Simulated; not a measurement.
# Bi2Tl2, a composed functional: a self-consistent calculation at fixed positions

Program: an electronic-structure code (development build), plane waves with its own PAW datasets. The cell is a known structure type with other elements put in, at an estimated volume. It was generated, and needn't be a real material.

## Input

Lengths are in Å, energies in eV and positions fractional. Keys for the starting density, mixing and convergence are left out.

```yaml
crystal:
  lattice:
    - [2.480721, 4.296733, 0.0]
    - [-2.480721, 4.296733, 0.0]
    - [0.0, 0.0, 7.998375]
  atoms:
    - { symbol: Bi, position: [0.3333, 0.3334, 0.382] }
    - { symbol: Bi, position: [0.6666, 0.6667, 0.882] }
    - { symbol: Tl, position: [0.3333, 0.3334, 0.0] }
    - { symbol: Tl, position: [0.6666, 0.6667, 0.5] }
kpoints:
  mp_grid: { grid: [3, 3, 1], shift: [0, 0, 0] }
magnetization:
  spin_polarized: false
scf:
  occupations: { method: fermi_dirac }
hamiltonian:
  pseudopotentials: { kind: paw }
  xc:
    exchange: hjs_pbesol
    correlation: pbesol
    exx: { coeff: 0.242, omega: 0.278 }
basis:
  ecutwfc: 420
```

## Result

The hybrid ran on the mesh above. Its free energy and density were then corrected to a 4×4×3 mesh, by adding the change that a PBEsol run showed between the two meshes.

- Free energy: -47238.4912 eV per cell, -11809.6228 eV per atom (its zero depends on the PAW datasets)
- Valence electrons: 56
- k-points at the start of the run: 4
- Spin: not polarised

Electrons near each atom are the smooth valence density's integral over a sphere (radii in Å: Bi 1.40, Tl 1.40). The spheres may overlap, only waves up to 11 Å⁻¹ are summed, and the values aren't ionic charges.

| Atom | Electrons |
|---|---|
| Bi 1 | 12.83 |
| Bi 2 | 12.83 |
| Tl 3 | 11.27 |
| Tl 4 | 11.27 |

Long-wave Fourier components of the smooth valence density, as its integral over the cell times exp(-iG·r), in electrons:

| h k l | d, Å | Re | Im |
|---|---|---|---|
| 0 1 0 | 4.297 | -20.0 | 0.01 |
| 1 0 0 | 4.297 | -20.0 | -0.01 |
| 1 1 0 | 4.297 | -20.0 | 0.00 |
| 0 0 2 | 3.999 | 19.5 | 20.2 |
| 0 1 1 | 3.785 | -11.4 | -2.27 |
| 0 1 -1 | 3.785 | 11.4 | -2.28 |
| 1 0 1 | 3.785 | -11.4 | -2.28 |
| 1 0 -1 | 3.785 | 11.4 | -2.27 |
| 1 1 1 | 3.785 | 11.4 | 2.28 |
| 1 1 -1 | 3.785 | -11.4 | 2.28 |
| 0 1 2 | 2.927 | -7.39 | -7.65 |
| 0 1 -2 | 2.927 | -7.39 | 7.65 |
| 1 0 2 | 2.927 | -7.39 | -7.65 |
| 1 0 -2 | 2.927 | -7.39 | 7.65 |

This state isn't known to be the ground state.
